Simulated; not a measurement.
# Ag2GeZnSe4, a composed functional: a self-consistent calculation at fixed positions

Program: an electronic-structure code (development build), plane waves with its own PAW datasets. The cell is a known structure type with other elements put in, then strained and with its atoms displaced. It was generated, and needn't be a real material.

## Input

Lengths are in Å, energies in eV and positions fractional. Keys for the starting density, mixing and convergence are left out.

```yaml
crystal:
  lattice:
    - [0.012369, 5.813839, 0.000426]
    - [5.834405, 0.012369, -0.010422]
    - [2.933646, 2.912685, -5.759462]
  atoms:
    - { symbol: Ag, position: [0.276249, 0.735032, 0.463247] }
    - { symbol: Ag, position: [0.707727, 0.275051, 0.490604] }
    - { symbol: Ge, position: [0.558384, 0.538174, 0.975204] }
    - { symbol: Zn, position: [0.050095, 0.054938, 0.950726] }
    - { symbol: Se, position: [0.395859, 0.406007, 0.762922] }
    - { symbol: Se, position: [0.619373, 0.093317, 0.210862] }
    - { symbol: Se, position: [0.844254, 0.84268, 0.751081] }
    - { symbol: Se, position: [0.138272, 0.650258, 0.246609] }
kpoints:
  mp_grid: { grid: [2, 2, 2], shift: [0, 0, 0] }
magnetization:
  spin_polarized: false
scf:
  occupations: { method: fermi_dirac, width: 0.0274 }
hamiltonian:
  pseudopotentials: { kind: paw }
  xc:
    exchange: pbe
    correlation: pbe
    exx: { coeff: 0.259, omega: 0.173 }
basis:
  ecutwfc: 420
```

## Result

The hybrid ran on the mesh above. Its free energy and density were then corrected to a 4×4×3 mesh, by adding the change that a PBE run showed between the two meshes.

- Free energy: -44685.1446 eV per cell, -5585.6431 eV per atom (its zero depends on the PAW datasets)
- Valence electrons: 128
- k-points at the start of the run: 8
- Spin: not polarised

Electrons near each atom are the smooth valence density's integral over a sphere (radii in Å: Ag 1.40, Ge 1.40, Zn 1.40, Se 1.40). The spheres may overlap, only waves up to 11 Å⁻¹ are summed, and the values aren't ionic charges.

| Atom | Electrons |
|---|---|
| Ag 1 | 18.47 |
| Ag 2 | 18.07 |
| Ge 3 | 13.31 |
| Zn 4 | 11.10 |
| Se 5 | 15.26 |
| Se 6 | 15.18 |
| Se 7 | 15.43 |
| Se 8 | 15.23 |

Long-wave Fourier components of the smooth valence density, as its integral over the cell times exp(-iG·r), in electrons:

| h k l | d, Å | Re | Im |
|---|---|---|---|
| 0 0 1 | 5.754 | -5.84 | 0.59 |
| 0 1 1 | 5.211 | 6.95 | -7.71 |
| 0 1 0 | 5.196 | -6.48 | 6.87 |
| 1 0 0 | 5.190 | -12.7 | 2.68 |
| 1 0 1 | 5.189 | -4.83 | 2.30 |
| 1 1 1 | 4.127 | -10.7 | -9.81 |
| 1 -1 0 | 4.109 | -7.77 | -1.61 |
| 1 1 2 | 3.357 | 48.7 | -36.4 |
| 1 1 0 | 3.350 | 41.6 | 33.8 |
| 1 -1 -1 | 3.348 | 40.6 | -52.2 |
| 1 -1 1 | 3.340 | 42.4 | 55.6 |
| 0 1 2 | 3.211 | -9.26 | -12.9 |
| 1 0 -1 | 3.202 | 7.62 | 2.27 |
| 1 0 2 | 3.202 | 4.16 | 4.25 |

This state isn't known to be the ground state.
